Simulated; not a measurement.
# Pb2Ge2Ca, PBE: a self-consistent calculation at fixed positions

Program: an electronic-structure code (development build), plane waves with its own PAW datasets. The cell is a known structure type with other elements put in, then strained and with its atoms displaced. It was generated, and needn't be a real material.

## Input

Lengths are in Å, energies in eV and positions fractional. Keys for the starting density, mixing and convergence are left out.

```yaml
crystal:
  lattice:
    - [0.186649, 4.536574, -0.018962]
    - [4.780734, 0.186649, 0.032876]
    - [2.442198, 2.385544, -5.833763]
  atoms:
    - { symbol: Pb, position: [0.749498, 0.260879, 0.53072] }
    - { symbol: Pb, position: [0.260017, 0.801452, 0.438558] }
    - { symbol: Ge, position: [0.378059, 0.380574, 0.263785] }
    - { symbol: Ge, position: [0.597803, 0.576686, 0.768446] }
    - { symbol: Ca, position: [0.96066, 0.006732, 0.01159] }
kpoints:
  mp_grid: { grid: [4, 4, 3], shift: [0.0, 0.0, 0.5] }
magnetization:
  spin_polarized: false
scf:
  occupations: { method: fermi_dirac }
  lower_state_search: "off"
hamiltonian:
  pseudopotentials: { kind: paw }
  xc: pbe
basis:
  ecutwfc: 420
```

## Result

- Free energy: -34217.9496 eV per cell, -6843.5899 eV per atom (its zero depends on the PAW datasets)
- Energy extrapolated to zero smearing: -34217.9105 eV per cell
- Valence electrons: 66
- k-points at the start of the run: 26
- Spin: not polarised

Electrons near each atom are the smooth valence density's integral over a sphere (radii in Å: Pb 1.40, Ge 1.40, Ca 1.40). The spheres may overlap, only waves up to 11 Å⁻¹ are summed, and the values aren't ionic charges.

| Atom | Electrons |
|---|---|
| Pb 1 | 12.26 |
| Pb 2 | 12.26 |
| Ge 3 | 13.04 |
| Ge 4 | 12.89 |
| Ca 5 | 8.34 |

Long-wave Fourier components of the smooth valence density, as its integral over the cell times exp(-iG·r), in electrons:

| h k l | d, Å | Re | Im |
|---|---|---|---|
| 0 0 1 | 5.840 | -13.6 | -2.76 |
| 0 1 0 | 4.437 | -9.02 | -3.33 |
| 0 1 1 | 4.393 | -3.29 | -1.62 |
| 1 0 1 | 4.233 | -12.9 | 1.27 |
| 1 0 0 | 4.207 | -11.4 | 0.43 |
| 1 1 1 | 3.422 | 9.38 | 5.14 |
| 1 -1 0 | 3.159 | 9.75 | -2.08 |
| 0 1 -1 | 3.038 | 10.4 | 4.51 |
| 0 1 2 | 2.995 | 14.4 | -2.08 |
| 1 0 2 | 2.965 | 27.4 | -0.01 |
| 1 1 0 | 2.957 | 24.4 | -1.06 |
| 1 1 2 | 2.948 | 14.5 | -0.17 |
| 1 0 -1 | 2.938 | 21.5 | 3.23 |
| 0 0 2 | 2.920 | -1.34 | 5.36 |

This state isn't known to be the ground state.
